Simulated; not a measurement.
# La2VO4, PBEsol with spin-orbit coupling: a self-consistent calculation at fixed positions

Program: an electronic-structure code (development build), plane waves with its own PAW datasets. The cell is a known structure type with other elements put in, at an estimated volume. It was generated, and needn't be a real material.

## Input

Lengths are in Å, energies in eV and positions fractional. Keys for the starting density, mixing and convergence are left out.

```yaml
crystal:
  lattice:
    - [0.0, 3.97107534, 0.0]
    - [3.97107534, 0.0, 0.0]
    - [1.98553767, 1.98553767, -6.49705182]
  atoms:
    - { symbol: La, position: [0.3625, 0.3625, 0.275] }
    - { symbol: La, position: [0.6375, 0.6375, 0.725] }
    - { symbol: V, position: [0.0, 0.0, 0.0], spin: 2, spin_axis: [0.28053, 0.28053, -0.91794] }
    - { symbol: O, position: [0.5, 0.0, 0.0] }
    - { symbol: O, position: [0.0, 0.5, 0.0] }
    - { symbol: O, position: [0.1797, 0.1797, 0.6406] }
    - { symbol: O, position: [0.8203, 0.8203, 0.3594] }
kpoints:
  mp_grid: { grid: [5, 5, 3], shift: [0.5, 0.5, 0.5] }
magnetization:
  noncollinear: true
  spin_orbit: true
scf:
  occupations: { method: fermi_dirac }
hamiltonian:
  pseudopotentials: { kind: paw_fr }
  xc: pbesol
total_charge: 2
basis:
  ecutwfc: 420
```

## Result

- Free energy: -17496.6045 eV per cell, -2499.5149 eV per atom (its zero depends on the PAW datasets)
- Energy extrapolated to zero smearing: -17496.5704 eV per cell
- Valence electrons: 57
- k-points at the start of the run: 24
- Spin: spinor wavefunctions
- Total spin moment of the cell: about (0.2, 0.2, -0.8) μB

Electrons near each atom are the smooth valence density's integral over a sphere (radii in Å: La 1.40, V 1.40, O 0.95). The spheres may overlap, only waves up to 11 Å⁻¹ are summed, and the values aren't ionic charges. The spin moments are the program's own, under a smooth weight round each atom that overlaps its neighbours', so an atom can show some of a neighbour's spin and they needn't add up to the total.

| Atom | Electrons | Spin moment (x, y, z), μB |
|---|---|---|
| La 1 | 7.96 | 0.00, 0.00, 0.00 |
| La 2 | 7.96 | 0.00, 0.00, 0.00 |
| V 3 | 12.36 | 0.21, 0.21, -0.70 |
| O 4 | 5.61 | 0.01, 0.01, -0.03 |
| O 5 | 5.61 | 0.01, 0.01, -0.03 |
| O 6 | 5.46 | 0.01, 0.01, -0.01 |
| O 7 | 5.46 | 0.01, 0.01, -0.01 |

Long-wave Fourier components of the smooth valence density, as its integral over the cell times exp(-iG·r), in electrons:

| h k l | d, Å | Re | Im |
|---|---|---|---|
| 0 0 1 | 6.497 | 12.8 | 0.00 |
| 0 1 0 | 3.798 | 6.49 | 0.00 |
| 0 1 1 | 3.798 | 6.49 | 0.00 |
| 1 0 0 | 3.798 | 6.49 | 0.00 |
| 1 0 1 | 3.798 | 6.49 | 0.00 |
| 0 0 2 | 3.248 | 7.44 | 0.00 |
| 0 1 2 | 2.927 | 5.94 | 0.00 |
| 0 1 -1 | 2.927 | 5.94 | 0.00 |
| 1 0 2 | 2.927 | 5.94 | 0.00 |
| 1 0 -1 | 2.927 | 5.94 | 0.00 |
| 1 1 1 | 2.808 | 14.9 | 0.00 |
| 1 -1 0 | 2.808 | 14.9 | 0.00 |
| 1 1 0 | 2.578 | -6.68 | 0.00 |
| 1 1 2 | 2.578 | -6.68 | 0.00 |

This state isn't known to be the ground state.
